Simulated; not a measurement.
# O6Sr2GdRe, PBE: a self-consistent calculation at fixed positions

Program: an electronic-structure code (development build), plane waves with its own PAW datasets. The cell matches entry 1534228 of the Crystallography Open Database, at 0.973 times its volume per atom.

## Input

Lengths are in Å, energies in eV and positions fractional. Keys for the starting density, mixing and convergence are left out.

```yaml
crystal:
  lattice:
    - [0.0, 4.081929, 4.081929]
    - [4.081929, 0.0, 4.081929]
    - [4.081929, 4.081929, 0.0]
  atoms:
    - { symbol: O, position: [0.75, 0.25, 0.25] }
    - { symbol: O, position: [0.25, 0.75, 0.25] }
    - { symbol: O, position: [0.25, 0.75, 0.75] }
    - { symbol: O, position: [0.75, 0.25, 0.75] }
    - { symbol: O, position: [0.25, 0.25, 0.75] }
    - { symbol: O, position: [0.75, 0.75, 0.25] }
    - { symbol: Sr, position: [0.25, 0.25, 0.25] }
    - { symbol: Sr, position: [0.75, 0.75, 0.75] }
    - { symbol: Gd, position: [0.5, 0.5, 0.5] }
    - { symbol: Re, position: [0.0, 0.0, 0.0] }
kpoints:
  mp_grid: { grid: [4, 4, 4], shift: [0.0, 0.0, 0.0] }
magnetization:
  spin_polarized: false
scf:
  occupations: { method: fermi_dirac }
  lower_state_search: "off"
hamiltonian:
  pseudopotentials: { kind: paw }
  xc: pbe
basis:
  ecutwfc: 420
```

## Result

- Free energy: -30695.1807 eV per cell, -3069.5181 eV per atom (its zero depends on the PAW datasets)
- Energy extrapolated to zero smearing: -30694.8428 eV per cell
- Valence electrons: 89
- k-points at the start of the run: 8
- Spin: not polarised

Electrons near each atom are the smooth valence density's integral over a sphere (radii in Å: O 0.95, Sr 1.40, Gd 1.40, Re 1.40). The spheres may overlap, only waves up to 11 Å⁻¹ are summed, and the values aren't ionic charges.

| Atom | Electrons |
|---|---|
| O 1 | 5.72 |
| O 2 | 5.72 |
| O 3 | 5.72 |
| O 4 | 5.72 |
| O 5 | 5.72 |
| O 6 | 5.72 |
| Sr 7 | 7.99 |
| Sr 8 | 7.99 |
| Gd 9 | 16.96 |
| Re 10 | 13.95 |

Long-wave Fourier components of the smooth valence density, as its integral over the cell times exp(-iG·r), in electrons:

| h k l | d, Å | Re | Im |
|---|---|---|---|
| 0 0 1 | 4.713 | -2.76 | 0.00 |
| 0 1 0 | 4.713 | -2.76 | 0.00 |
| 1 0 0 | 4.713 | -2.76 | 0.00 |
| 1 1 1 | 4.713 | -2.76 | 0.00 |
| 0 1 1 | 4.082 | 21.5 | 0.00 |
| 1 0 1 | 4.082 | 21.5 | 0.00 |
| 1 1 0 | 4.082 | 21.5 | 0.00 |
| 0 1 -1 | 2.886 | 18.0 | 0.00 |
| 1 0 -1 | 2.886 | 18.0 | 0.00 |
| 1 1 2 | 2.886 | 18.0 | 0.00 |
| 1 2 1 | 2.886 | 18.0 | 0.00 |
| 1 -1 0 | 2.886 | 18.0 | 0.00 |
| 2 1 1 | 2.886 | 18.0 | 0.00 |
| 0 1 2 | 2.462 | -2.26 | 0.00 |

This state isn't known to be the ground state.
